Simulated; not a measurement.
# PLiS3Zn, r2SCAN0: a self-consistent calculation at fixed positions

Program: an electronic-structure code (development build), plane waves with its own PAW datasets. The cell is a crystal's, with a point defect. It was generated, and needn't be a real material.

## Input

Lengths are in Å, energies in eV and positions fractional. Keys for the starting density, mixing and convergence are left out.

```yaml
crystal:
  lattice:
    - [-0.105941, 5.606773, 0.113211]
    - [5.612111, -0.105941, 0.011141]
    - [2.744432, 2.662479, -4.384331]
  atoms:
    - { symbol: P, position: [0.753476, 0.229547, 0.499537] }
    - { symbol: Li, position: [0.504124, 0.497854, 0.006417] }
    - { symbol: S, position: [0.057948, 0.131249, 0.281322] }
    - { symbol: S, position: [0.866559, 0.349666, 0.714891] }
    - { symbol: S, position: [0.647521, 0.585853, 0.279812] }
    - { symbol: Zn, position: [0.013982, 0.995258, 0.992237] }
kpoints:
  mp_grid: { grid: [2, 2, 3], shift: [0, 0, 0] }
magnetization:
  spin_polarized: false
scf:
  occupations: { method: methfessel_paxton, width: 0.011 }
hamiltonian:
  pseudopotentials: { kind: paw }
  xc: r2scan0
basis:
  ecutwfc: 500
```

## Result

The hybrid ran on the mesh above. Its free energy and density were then corrected to a 4×4×4 mesh, by adding the change that an r2SCAN run showed between the two meshes.

- Free energy: -7007.9444 eV per cell, -1167.9907 eV per atom (its zero depends on the PAW datasets)
- Valence electrons: 38
- k-points at the start of the run: 8
- Spin: not polarised

Electrons near each atom are the smooth valence density's integral over a sphere (radii in Å: P 1.39, Li 1.40, S 1.32, Zn 1.40). The spheres may overlap, only waves up to 11 Å⁻¹ are summed, and the values aren't ionic charges.

| Atom | Electrons |
|---|---|
| P 1 | 5.52 |
| Li 2 | 2.74 |
| S 3 | 5.71 |
| S 4 | 5.62 |
| S 5 | 5.50 |
| Zn 6 | 11.26 |

Long-wave Fourier components of the smooth valence density, as its integral over the cell times exp(-iG·r), in electrons:

| h k l | d, Å | Re | Im |
|---|---|---|---|
| 1 0 0 | 4.826 | 12.2 | 7.72 |
| 0 1 0 | 4.754 | 4.88 | -7.42 |
| 0 1 1 | 4.733 | 10.5 | 3.23 |
| 1 0 1 | 4.655 | 5.52 | -2.93 |
| 0 0 1 | 4.444 | 6.44 | -3.70 |
| 1 -1 0 | 4.040 | 12.1 | -0.12 |
| 1 1 1 | 3.890 | 4.93 | 0.64 |
| 1 -1 -1 | 3.028 | 11.7 | 5.85 |
| 1 1 0 | 2.974 | 13.4 | -7.57 |
| 1 -1 1 | 2.953 | 11.4 | -8.40 |
| 1 1 2 | 2.883 | 10.7 | 7.18 |
| 0 2 1 | 2.804 | 4.75 | 0.01 |
| 2 0 1 | 2.800 | 5.14 | -2.25 |
| 1 0 -1 | 2.663 | 6.33 | -3.18 |

This state isn't known to be the ground state.
